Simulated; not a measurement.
# BeK4P2, r2SCAN: a self-consistent calculation at fixed positions

Program: an electronic-structure code (development build), plane waves with its own PAW datasets. The cell is a known structure type with other elements put in, at an estimated volume. It was generated, and needn't be a real material.

## Input

Lengths are in Å, energies in eV and positions fractional. Keys for the starting density, mixing and convergence are left out.

```yaml
crystal:
  lattice:
    - [2.810624, 4.868144, 0.0]
    - [-2.810624, 4.868144, 0.0]
    - [0.0, -3.245426, 8.509997]
  atoms:
    - { symbol: Be, position: [0.0, 0.0, 0.0] }
    - { symbol: K, position: [0.37615, 0.37615, 0.12845] }
    - { symbol: K, position: [0.62385, 0.62385, 0.87155] }
    - { symbol: P, position: [0.07985, 0.07985, 0.23955] }
    - { symbol: P, position: [0.92015, 0.92015, 0.76045] }
    - { symbol: K, position: [0.20833, 0.20833, 0.62499] }
    - { symbol: K, position: [0.79167, 0.79167, 0.37501] }
kpoints:
  mp_grid: { grid: [4, 4, 2], shift: [0.0, 0.0, 0.5] }
magnetization:
  spin_polarized: false
scf:
  occupations: { method: fermi_dirac, width: 0.092 }
  lower_state_search: "off"
hamiltonian:
  pseudopotentials: { kind: paw }
  xc: r2scan
basis:
  ecutwfc: 500
```

## Result

- Free energy: -7785.1718 eV per cell, -1112.1674 eV per atom (its zero depends on the PAW datasets)
- Energy extrapolated to zero smearing: -7785.1718 eV per cell
- Valence electrons: 48
- k-points at the start of the run: 10
- Spin: not polarised

Electrons near each atom are the smooth valence density's integral over a sphere (radii in Å: Be 1.31, K 1.40, P 1.39). The spheres may overlap, only waves up to 11 Å⁻¹ are summed, and the values aren't ionic charges.

| Atom | Electrons |
|---|---|
| Be 1 | 2.03 |
| K 2 | 7.84 |
| K 3 | 7.84 |
| P 4 | 4.43 |
| P 5 | 4.43 |
| K 6 | 7.83 |
| K 7 | 7.83 |

Long-wave Fourier components of the smooth valence density, as its integral over the cell times exp(-iG·r), in electrons:

| h k l | d, Å | Re | Im |
|---|---|---|---|
| 0 0 1 | 8.510 | 2.09 | 0.00 |
| 0 1 0 | 4.782 | 1.52 | 0.00 |
| 1 0 0 | 4.782 | 1.52 | 0.00 |
| 1 1 -1 | 4.782 | 1.52 | 0.00 |
| 0 1 -1 | 4.549 | -6.44 | 0.00 |
| 1 0 -1 | 4.549 | -6.44 | 0.00 |
| 1 1 0 | 4.549 | -6.44 | 0.00 |
| 0 0 2 | 4.255 | -6.25 | 0.00 |
| 0 1 1 | 3.871 | -7.68 | 0.00 |
| 1 0 1 | 3.871 | -7.68 | 0.00 |
| 1 1 -2 | 3.871 | -7.68 | 0.00 |
| 1 1 1 | 3.523 | 16.2 | 0.00 |
| 0 1 -2 | 3.523 | 16.2 | 0.00 |
| 1 0 -2 | 3.523 | 16.2 | 0.00 |

This state isn't known to be the ground state.
